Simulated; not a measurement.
# O2Te5CuS, B3LYP: a self-consistent calculation at fixed positions

Program: an electronic-structure code (development build), plane waves with its own PAW datasets. The cell is a known structure type with other elements put in, at an estimated volume. It was generated, and needn't be a real material.

## Input

Lengths are in Å, energies in eV and positions fractional. Keys for the starting density, mixing and convergence are left out.

```yaml
crystal:
  lattice:
    - [4.987177, 0.0, 0.0]
    - [0.0, 4.987177, 0.0]
    - [0.0, 0.0, 8.979001]
  atoms:
    - { symbol: O, position: [0.0, 0.0, 0.2198] }
    - { symbol: O, position: [0.0, 0.0, 0.7802] }
    - { symbol: Te, position: [0.5, 0.0, 0.2622] }
    - { symbol: Te, position: [0.0, 0.5, 0.2622] }
    - { symbol: Te, position: [0.5, 0.0, 0.7378] }
    - { symbol: Te, position: [0.0, 0.5, 0.7378] }
    - { symbol: Cu, position: [0.0, 0.0, 0.0] }
    - { symbol: Te, position: [0.0, 0.0, 0.5] }
    - { symbol: S, position: [0.5, 0.5, 0.5] }
kpoints:
  mp_grid: { grid: [2, 2, 1], shift: [0, 0, 0] }
magnetization:
  spin_polarized: false
scf:
  occupations: { method: fermi_dirac }
hamiltonian:
  pseudopotentials: { kind: paw }
  xc: b3lyp
basis:
  ecutwfc: 420
```

## Result

The hybrid ran on the mesh above. Its free energy and density were then corrected to a 4×4×2 mesh, by adding the change that a BLYP run showed between the two meshes.

- Free energy: -43641.9182 eV per cell, -4849.1020 eV per atom (its zero depends on the PAW datasets)
- Valence electrons: 117
- k-points at the start of the run: 3
- Spin: not polarised

Electrons near each atom are the smooth valence density's integral over a sphere (radii in Å: O 0.95, Te 1.40, Cu 1.40, S 1.32). The spheres may overlap, only waves up to 11 Å⁻¹ are summed, and the values aren't ionic charges.

| Atom | Electrons |
|---|---|
| O 1 | 5.57 |
| O 2 | 5.57 |
| Te 3 | 13.84 |
| Te 4 | 13.84 |
| Te 5 | 13.84 |
| Te 6 | 13.84 |
| Cu 7 | 18.51 |
| Te 8 | 13.87 |
| S 9 | 4.92 |

Long-wave Fourier components of the smooth valence density, as its integral over the cell times exp(-iG·r), in electrons:

| h k l | d, Å | Re | Im |
|---|---|---|---|
| 0 0 1 | 8.979 | -4.36 | 0.00 |
| 0 1 0 | 4.987 | 36.0 | 0.00 |
| 1 0 0 | 4.987 | 36.0 | 0.00 |
| 0 0 2 | 4.489 | -24.7 | 0.00 |
| 0 1 1 | 4.360 | 10.6 | 0.00 |
| 0 1 -1 | 4.360 | 10.6 | 0.00 |
| 1 0 1 | 4.360 | 10.6 | 0.00 |
| 1 0 -1 | 4.360 | 10.6 | 0.00 |
| 1 1 0 | 3.526 | -3.34 | 0.00 |
| 1 -1 0 | 3.526 | -3.34 | 0.00 |
| 0 1 2 | 3.337 | 13.7 | 0.00 |
| 0 1 -2 | 3.337 | 13.7 | 0.00 |
| 1 0 2 | 3.337 | 13.7 | 0.00 |
| 1 0 -2 | 3.337 | 13.7 | 0.00 |

This state isn't known to be the ground state.
